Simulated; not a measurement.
# TaF3, a composed functional: a self-consistent calculation at fixed positions

Program: an electronic-structure code (development build), plane waves with its own PAW datasets. The cell is strained, with displaced atoms. It was generated, and needn't be a real material.

## Input

Lengths are in Å, energies in eV and positions fractional. Keys for the starting density, mixing and convergence are left out.

```yaml
crystal:
  lattice:
    - [3.779736, -0.003615, -0.009224]
    - [-0.003615, 3.816551, -0.04096]
    - [-0.009224, -0.04096, 3.809427]
  atoms:
    - { symbol: Ta, position: [0.990648, 0.004746, 0.999606] }
    - { symbol: F, position: [0.496301, 0.995401, 0.99783] }
    - { symbol: F, position: [0.990984, 0.471518, 0.977533] }
    - { symbol: F, position: [0.968733, 0.993292, 0.493232] }
kpoints:
  mp_grid: { grid: [5, 5, 5], shift: [0.5, 0.5, 0.5] }
magnetization:
  spin_polarized: false
scf:
  occupations: { method: fermi_dirac }
  lower_state_search: "off"
hamiltonian:
  pseudopotentials: { kind: paw }
  xc: { exchange: r2scan, correlation: pbe }
basis:
  ecutwfc: 500
```

## Result

- Free energy: -12371.3263 eV per cell, -3092.8316 eV per atom (its zero depends on the PAW datasets)
- Energy extrapolated to zero smearing: -12371.2617 eV per cell
- Valence electrons: 34
- k-points at the start of the run: 63
- Spin: not polarised

Electrons near each atom are the smooth valence density's integral over a sphere (radii in Å: Ta 1.40, F 0.96). The spheres may overlap, only waves up to 11 Å⁻¹ are summed, and the values aren't ionic charges.

| Atom | Electrons |
|---|---|
| Ta 1 | 12.81 |
| F 2 | 6.95 |
| F 3 | 6.95 |
| F 4 | 6.93 |

Long-wave Fourier components of the smooth valence density, as its integral over the cell times exp(-iG·r), in electrons:

| h k l | d, Å | Re | Im |
|---|---|---|---|
| 0 1 0 | 3.816 | 14.4 | -0.88 |
| 0 0 1 | 3.809 | 14.2 | 0.70 |
| 1 0 0 | 3.780 | 14.1 | 1.85 |
| 0 1 -1 | 2.725 | 0.78 | -0.31 |
| 1 0 -1 | 2.689 | 0.73 | -0.94 |
| 1 -1 0 | 2.688 | 0.64 | 1.97 |
| 1 1 0 | 2.683 | 0.69 | -0.09 |
| 1 0 1 | 2.676 | 0.69 | -0.04 |
| 0 1 1 | 2.667 | 0.91 | -2.00 |
| 1 1 -1 | 2.213 | -8.83 | -1.34 |
| 1 -1 1 | 2.208 | -8.86 | -0.58 |
| 1 -1 -1 | 2.184 | -8.73 | 1.12 |
| 1 1 1 | 2.174 | -8.39 | -2.98 |
| 0 2 0 | 1.908 | 14.4 | 1.71 |

This state isn't known to be the ground state.
